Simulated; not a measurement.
# In2Te3K2, r2SCAN: a self-consistent calculation at fixed positions

Program: an electronic-structure code (development build), plane waves with its own PAW datasets. The cell is a crystal's, with a point defect. It was generated, and needn't be a real material.

## Input

Lengths are in Å, energies in eV and positions fractional. Keys for the starting density, mixing and convergence are left out.

```yaml
crystal:
  lattice:
    - [-4.365437, 4.430793, 3.812721]
    - [4.397318, -4.37339, 3.783295]
    - [4.40209, 4.410042, -3.74654]
  atoms:
    - { symbol: In, position: [0.775626, 0.28308, 0.55428] }
    - { symbol: In, position: [0.289278, 0.79396, 0.505273] }
    - { symbol: Te, position: [0.134499, 0.350278, 0.540473] }
    - { symbol: Te, position: [0.316454, 0.789089, 0.134659] }
    - { symbol: Te, position: [0.738761, 0.674037, 0.471026] }
    - { symbol: K, position: [0.277674, 0.24507, 0.983719] }
    - { symbol: K, position: [0.812897, 0.807999, 0.075601] }
kpoints:
  mp_grid: { grid: [3, 3, 3], shift: [0.0, 0.5, 0.0] }
magnetization:
  spin_polarized: false
scf:
  occupations: { method: fermi_dirac, width: 0.1479 }
  lower_state_search: "off"
hamiltonian:
  pseudopotentials: { kind: paw }
  xc: r2scan
basis:
  ecutwfc: 500
```

## Result

- Free energy: -35296.3569 eV per cell, -5042.3367 eV per atom (its zero depends on the PAW datasets)
- Energy extrapolated to zero smearing: -35296.2521 eV per cell
- Valence electrons: 92
- k-points at the start of the run: 14
- Spin: not polarised

Electrons near each atom are the smooth valence density's integral over a sphere (radii in Å: In 1.40, Te 1.40, K 1.40). The spheres may overlap, only waves up to 11 Å⁻¹ are summed, and the values aren't ionic charges.

| Atom | Electrons |
|---|---|
| In 1 | 11.40 |
| In 2 | 11.29 |
| Te 3 | 14.22 |
| Te 4 | 14.12 |
| Te 5 | 14.04 |
| K 6 | 7.81 |
| K 7 | 7.81 |

Long-wave Fourier components of the smooth valence density, as its integral over the cell times exp(-iG·r), in electrons:

| h k l | d, Å | Re | Im |
|---|---|---|---|
| 0 0 1 | 6.262 | -25.6 | -8.07 |
| 1 -1 0 | 6.211 | -5.38 | 7.79 |
| 1 0 0 | 5.804 | 3.14 | -9.41 |
| 0 1 0 | 5.773 | -7.41 | 13.8 |
| 1 0 -1 | 5.726 | -5.49 | -18.3 |
| 0 1 -1 | 5.719 | -4.15 | 11.1 |
| 1 -1 1 | 4.420 | 7.22 | -4.45 |
| 1 -1 -1 | 4.399 | 11.4 | -7.82 |
| 1 1 -1 | 3.798 | 3.88 | 17.6 |
| 1 0 1 | 3.538 | -10.2 | -5.40 |
| 0 1 1 | 3.526 | 31.1 | 0.75 |
| 2 -1 0 | 3.509 | 19.9 | 23.9 |
| 0 1 -2 | 3.489 | -11.6 | 1.21 |
| 1 -2 0 | 3.489 | -16.1 | -0.53 |

This state isn't known to be the ground state.
